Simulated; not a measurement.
# Sr2O6MnW, r2SCAN: a self-consistent calculation at fixed positions

Program: an electronic-structure code (development build), plane waves with its own PAW datasets. The cell is a known structure type with other elements put in, at an estimated volume. It was generated, and needn't be a real material.

## Input

Lengths are in Å, energies in eV and positions fractional. Keys for the starting density, mixing and convergence are left out.

```yaml
crystal:
  lattice:
    - [0.0, 4.05024888, 4.05024888]
    - [4.05024888, 0.0, 4.05024888]
    - [4.05024888, 4.05024888, 0.0]
  atoms:
    - { symbol: Sr, position: [0.25, 0.25, 0.25] }
    - { symbol: Sr, position: [0.75, 0.75, 0.75] }
    - { symbol: O, position: [0.75, 0.25, 0.25] }
    - { symbol: O, position: [0.25, 0.75, 0.25] }
    - { symbol: O, position: [0.25, 0.75, 0.75] }
    - { symbol: O, position: [0.75, 0.25, 0.75] }
    - { symbol: O, position: [0.25, 0.25, 0.75] }
    - { symbol: O, position: [0.75, 0.75, 0.25] }
    - { symbol: Mn, position: [0.0, 0.0, 0.0] }
    - { symbol: W, position: [0.5, 0.5, 0.5] }
kpoints:
  mp_grid: { grid: [4, 4, 4], shift: [0.0, 0.0, 0.0] }
magnetization:
  spin_polarized: false
scf:
  occupations: { method: fermi_dirac, width: 0.0516 }
  lower_state_search: "off"
hamiltonian:
  pseudopotentials: { kind: paw }
  xc: r2scan
basis:
  ecutwfc: 500
```

## Result

- Free energy: -24832.3662 eV per cell, -2483.2366 eV per atom (its zero depends on the PAW datasets)
- Energy extrapolated to zero smearing: -24832.3313 eV per cell
- Valence electrons: 85
- k-points at the start of the run: 8
- Spin: not polarised

Electrons near each atom are the smooth valence density's integral over a sphere (radii in Å: Sr 1.40, O 0.95, Mn 1.40, W 1.40). The spheres may overlap, only waves up to 11 Å⁻¹ are summed, and the values aren't ionic charges.

| Atom | Electrons |
|---|---|
| Sr 1 | 7.96 |
| Sr 2 | 7.96 |
| O 3 | 5.71 |
| O 4 | 5.71 |
| O 5 | 5.71 |
| O 6 | 5.71 |
| O 7 | 5.71 |
| O 8 | 5.71 |
| Mn 9 | 14.90 |
| W 10 | 12.71 |

Long-wave Fourier components of the smooth valence density, as the integral over the cell of the density times exp(-iG·r), in electrons:

| h k l | d, Å | Re | Im |
|---|---|---|---|
| 0 0 1 | 4.677 | 2.38 | 0.00 |
| 0 1 0 | 4.677 | 2.38 | 0.00 |
| 1 0 0 | 4.677 | 2.38 | 0.00 |
| 1 1 1 | 4.677 | 2.38 | 0.00 |
| 0 1 1 | 4.050 | 19.3 | 0.00 |
| 1 0 1 | 4.050 | 19.3 | 0.00 |
| 1 1 0 | 4.050 | 19.3 | 0.00 |
| 0 1 -1 | 2.864 | 16.7 | 0.00 |
| 1 0 -1 | 2.864 | 16.7 | 0.00 |
| 1 1 2 | 2.864 | 16.7 | 0.00 |
| 1 2 1 | 2.864 | 16.7 | 0.00 |
| 1 -1 0 | 2.864 | 16.7 | 0.00 |
| 2 1 1 | 2.864 | 16.7 | 0.00 |
| 0 1 2 | 2.442 | 3.49 | 0.00 |

This state isn't known to be the ground state. Spin polarisation was switched off, and a magnetic state may lie much lower.
